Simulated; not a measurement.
# Pd2SnZn, a composed functional: a self-consistent calculation at fixed positions

Program: an electronic-structure code (development build), plane waves with its own PAW datasets. The cell is a known structure type with other elements put in, then strained and with its atoms displaced. It was generated, and needn't be a real material.

## Input

Lengths are in Å, energies in eV and positions fractional. Keys for the starting density, mixing and convergence are left out.

```yaml
crystal:
  lattice:
    - [0.002371, 3.172498, 3.21987]
    - [3.270479, -0.080246, 3.302487]
    - [3.14854, 3.133176, 0.041693]
  atoms:
    - { symbol: Pd, position: [0.555312, 0.458454, 0.449738] }
    - { symbol: Sn, position: [0.883906, 0.706878, 0.73867] }
    - { symbol: Zn, position: [0.271419, 0.236741, 0.260531] }
    - { symbol: Pd, position: [0.987141, 0.018401, 0.987945] }
kpoints:
  mp_grid: { grid: [3, 3, 4], shift: [0, 0, 0] }
magnetization:
  spin_polarized: false
scf:
  occupations: { method: fermi_dirac }
hamiltonian:
  pseudopotentials: { kind: paw }
  xc: { preset: r2scan0, exx: 0.336 }
basis:
  ecutwfc: 500
```

## Result

The hybrid ran on the mesh above. Its free energy and density were then corrected to a 5×5×5 mesh, by adding the change that an r2SCAN run showed between the two meshes.

- Free energy: -23332.5586 eV per cell, -5833.1397 eV per atom (its zero depends on the PAW datasets)
- Valence electrons: 62
- k-points at the start of the run: 19
- Spin: not polarised

Electrons near each atom are the smooth valence density's integral over a sphere (radii in Å: Pd 1.40, Sn 1.40, Zn 1.40). The spheres may overlap, only waves up to 11 Å⁻¹ are summed, and the values aren't ionic charges.

| Atom | Electrons |
|---|---|
| Pd 1 | 17.51 |
| Sn 2 | 12.40 |
| Zn 3 | 11.22 |
| Pd 4 | 17.51 |

Long-wave Fourier components of the smooth valence density, as its integral over the cell times exp(-iG·r), in electrons:

| h k l | d, Å | Re | Im |
|---|---|---|---|
| 0 1 0 | 3.820 | -1.43 | -5.20 |
| 1 1 1 | 3.695 | -3.10 | -1.59 |
| 1 0 0 | 3.693 | 6.58 | 2.77 |
| 0 0 1 | 3.632 | -0.66 | -3.01 |
| 1 1 0 | 3.238 | 8.74 | 3.65 |
| 0 1 1 | 3.205 | 5.83 | 3.22 |
| 1 0 1 | 3.191 | 9.74 | 9.32 |
| 1 2 1 | 2.323 | 30.4 | 1.94 |
| 1 -1 0 | 2.304 | 26.0 | -10.5 |
| 0 1 -1 | 2.286 | 30.7 | 0.09 |
| 2 1 1 | 2.260 | 25.6 | -7.62 |
| 1 0 -1 | 2.236 | 26.1 | -10.5 |
| 1 1 2 | 2.221 | 28.1 | 1.72 |
| 1 2 0 | 1.982 | -1.71 | -0.85 |

This state isn't known to be the ground state.
